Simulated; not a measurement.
# Cs2NaVCl6, a composed functional: a self-consistent calculation at fixed positions

Program: an electronic-structure code (development build), plane waves with its own PAW datasets. The cell is strained, with displaced atoms. It was generated, and needn't be a real material.

## Input

Lengths are in Å, energies in eV and positions fractional. Keys for the starting density, mixing and convergence are left out.

```yaml
crystal:
  lattice:
    - [0.260832, 4.940843, 5.356976]
    - [5.506706, 0.134041, 5.483767]
    - [5.485309, 5.046237, 0.155438]
  atoms:
    - { symbol: Cs, position: [0.252873, 0.239495, 0.270986] }
    - { symbol: Cs, position: [0.762502, 0.756343, 0.739378] }
    - { symbol: Na, position: [0.481518, 0.508824, 0.508282] }
    - { symbol: V, position: [0.986272, 0.998537, 0.992115] }
    - { symbol: Cl, position: [0.230437, 0.771279, 0.756269] }
    - { symbol: Cl, position: [0.795995, 0.243185, 0.752152] }
    - { symbol: Cl, position: [0.770489, 0.233235, 0.22125] }
    - { symbol: Cl, position: [0.212608, 0.77631, 0.231139] }
    - { symbol: Cl, position: [0.755246, 0.787694, 0.223686] }
    - { symbol: Cl, position: [0.247458, 0.223315, 0.767039] }
kpoints:
  mp_grid: { grid: [3, 3, 3], shift: [0.0, 0.5, 0.5] }
magnetization:
  spin_polarized: false
scf:
  occupations: { method: cold, width: 0.2496 }
  lower_state_search: "off"
hamiltonian:
  pseudopotentials: { kind: paw }
  xc: { exchange: { slater: 0.86, b88: 0.14 }, correlation: pbesol }
basis:
  ecutwfc: 420
```

## Result

- Free energy: -21524.7856 eV per cell, -2152.4786 eV per atom (its zero depends on the PAW datasets)
- Energy extrapolated to zero smearing: -21524.7102 eV per cell
- Valence electrons: 82
- k-points at the start of the run: 14
- Spin: not polarised

Electrons near each atom are the smooth valence density's integral over a sphere (radii in Å: Cs 1.40, Na 1.40, V 1.40, Cl 1.28). The spheres may overlap, only waves up to 11 Å⁻¹ are summed, and the values aren't ionic charges.

| Atom | Electrons |
|---|---|
| Cs 1 | 6.65 |
| Cs 2 | 6.65 |
| Na 3 | 8.25 |
| V 4 | 12.29 |
| Cl 5 | 6.16 |
| Cl 6 | 6.26 |
| Cl 7 | 6.14 |
| Cl 8 | 6.20 |
| Cl 9 | 6.17 |
| Cl 10 | 6.14 |

Long-wave Fourier components of the smooth valence density, as the integral over the cell of the density times exp(-iG·r), in electrons:

| h k l | d, Å | Re | Im |
|---|---|---|---|
| 1 1 1 | 6.209 | 8.40 | 1.39 |
| 0 1 0 | 5.993 | 9.00 | 0.35 |
| 0 0 1 | 5.985 | 5.64 | 1.19 |
| 1 0 0 | 5.819 | 8.39 | -0.15 |
| 0 1 1 | 5.356 | 18.1 | -0.76 |
| 1 1 0 | 5.337 | 17.9 | 1.27 |
| 1 0 1 | 4.923 | 18.2 | 3.57 |
| 1 2 1 | 3.884 | 16.7 | -0.15 |
| 1 1 2 | 3.711 | 16.3 | -0.44 |
| 1 0 -1 | 3.685 | 15.9 | 1.73 |
| 2 1 1 | 3.625 | 16.5 | 3.22 |
| 0 1 -1 | 3.612 | 16.3 | 0.74 |
| 1 -1 0 | 3.543 | 16.1 | 1.30 |
| 1 2 2 | 3.296 | 1.41 | 2.11 |

This state isn't known to be the ground state.
